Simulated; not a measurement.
# B2Os3Lu, a composed functional: a self-consistent calculation at fixed positions

Program: an electronic-structure code (development build), plane waves with its own PAW datasets. The cell is a slab in vacuum. It was generated, and needn't be a real material.

## Input

Lengths are in Å, energies in eV and positions fractional. Keys for the starting density, mixing and convergence are left out.

```yaml
crystal:
  lattice:
    - [2.974219, 0.0, 0.0]
    - [-0.190552, -5.657295, 0.0]
    - [0.0, 0.0, 20.25110792]
  atoms:
    - { symbol: B, position: [0.037609, 0.541304, 0.41973012] }
    - { symbol: B, position: [0.996667, 0.068537, 0.50726719] }
    - { symbol: Os, position: [0.486545, 0.81258, 0.47427964] }
    - { symbol: Os, position: [0.512102, 0.287332, 0.46578584] }
    - { symbol: Os, position: [0.486869, 0.090847, 0.58026988] }
    - { symbol: Lu, position: [0.045362, 0.545755, 0.57767954] }
kpoints:
  mp_grid: { grid: [6, 3, 1], shift: [0.5, 0.0, 0.0] }
magnetization:
  spin_polarized: false
scf:
  occupations: { method: gaussian, width: 0.197 }
  lower_state_search: "off"
hamiltonian:
  pseudopotentials: { kind: paw }
  xc: { exchange: { b88: 0.77, pbe: 0.23 }, correlation: pbe }
efield:
  axis: 3
  dipole_correction: true
basis:
  ecutwfc: 420
```

## Result

- Free energy: -49310.1270 eV per cell, -8218.3545 eV per atom (its zero depends on the PAW datasets)
- Energy extrapolated to zero smearing: -49310.0636 eV per cell
- Valence electrons: 79
- k-points at the start of the run: 9
- Spin: not polarised

Electrons near each atom are the smooth valence density's integral over a sphere (radii in Å: B 1.15, Os 1.40, Lu 1.40). The spheres may overlap, only waves up to 11 Å⁻¹ are summed, and the values aren't ionic charges.

| Atom | Electrons |
|---|---|
| B 1 | 2.55 |
| B 2 | 3.65 |
| Os 3 | 14.97 |
| Os 4 | 15.12 |
| Os 5 | 15.00 |
| Lu 6 | 22.99 |

Long-wave Fourier components of the smooth valence density, as its integral over the cell times exp(-iG·r), in electrons:

| h k l | d, Å | Re | Im |
|---|---|---|---|
| 0 0 1 | 20.251 | -72.1 | 12.0 |
| 0 0 2 | 10.126 | 53.9 | -19.4 |
| 0 0 3 | 6.750 | -29.9 | 19.6 |
| 0 1 0 | 5.657 | -7.71 | -2.18 |
| 0 1 1 | 5.449 | 6.61 | -1.50 |
| 0 1 -1 | 5.449 | 6.23 | 5.20 |
| 0 0 4 | 5.063 | 6.64 | -12.5 |
| 0 1 2 | 4.939 | -2.96 | 5.08 |
| 0 1 -2 | 4.939 | -2.83 | -7.10 |
| 0 1 3 | 4.336 | -2.38 | -7.65 |
| 0 1 -3 | 4.336 | -1.48 | 7.67 |
| 0 0 5 | 4.050 | 10.6 | 0.70 |
| 0 1 4 | 3.773 | 7.96 | 8.41 |
| 0 1 -4 | 3.773 | 5.65 | -6.81 |

This state isn't known to be the ground state.
